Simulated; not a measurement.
# FeNaN2, r2SCAN: a self-consistent calculation at fixed positions

Program: an electronic-structure code (development build), plane waves with its own PAW datasets. The cell is a known structure type with other elements put in, at an estimated volume. It was generated, and needn't be a real material.

## Input

Lengths are in Å, energies in eV and positions fractional. Keys for the starting density, mixing and convergence are left out.

```yaml
crystal:
  lattice:
    - [1.5065531, 2.60942562, 0.0]
    - [-1.5065531, 2.60942562, 0.0]
    - [0.0, -1.73961374, 5.487988]
  atoms:
    - { symbol: Fe, position: [0.5, 0.5, 0.5] }
    - { symbol: Na, position: [0.0, 0.0, 0.0] }
    - { symbol: "N", position: [0.235, 0.235, 0.705] }
    - { symbol: "N", position: [0.765, 0.765, 0.295] }
kpoints:
  mp_grid: { grid: [7, 7, 4], shift: [0.5, 0.5, 0.5] }
magnetization:
  spin_polarized: false
scf:
  occupations: { method: fermi_dirac }
  lower_state_search: "off"
hamiltonian:
  pseudopotentials: { kind: paw }
  xc: r2scan
basis:
  ecutwfc: 500
```

## Result

- Free energy: -6742.2242 eV per cell, -1685.5560 eV per atom (its zero depends on the PAW datasets)
- Energy extrapolated to zero smearing: -6742.1622 eV per cell
- Valence electrons: 35
- k-points at the start of the run: 56
- Spin: not polarised

Electrons near each atom are the smooth valence density's integral over a sphere (radii in Å: Fe 1.40, Na 1.40, N 1.02). The spheres may overlap, only waves up to 11 Å⁻¹ are summed, and the values aren't ionic charges.

| Atom | Electrons |
|---|---|
| Fe 1 | 16.05 |
| Na 2 | 8.58 |
| N 3 | 4.67 |
| N 4 | 4.67 |

Long-wave Fourier components of the smooth valence density, as its integral over the cell times exp(-iG·r), in electrons:

| h k l | d, Å | Re | Im |
|---|---|---|---|
| 0 0 1 | 5.488 | -8.65 | 0.00 |
| 0 0 2 | 2.744 | 11.8 | 0.00 |
| 0 1 0 | 2.577 | -3.53 | 0.00 |
| 1 0 0 | 2.577 | -3.53 | 0.00 |
| 1 1 -1 | 2.577 | -3.53 | 0.00 |
| 0 1 -1 | 2.487 | 10.7 | 0.00 |
| 1 0 -1 | 2.487 | 10.7 | 0.00 |
| 1 1 0 | 2.487 | 10.7 | 0.00 |
| 0 1 1 | 2.204 | 19.2 | 0.00 |
| 1 0 1 | 2.204 | 19.2 | 0.00 |
| 1 1 -2 | 2.204 | 19.2 | 0.00 |
| 0 1 -2 | 2.045 | -1.27 | 0.00 |
| 1 0 -2 | 2.045 | -1.27 | 0.00 |
| 1 1 1 | 2.045 | -1.27 | 0.00 |

This state isn't known to be the ground state.
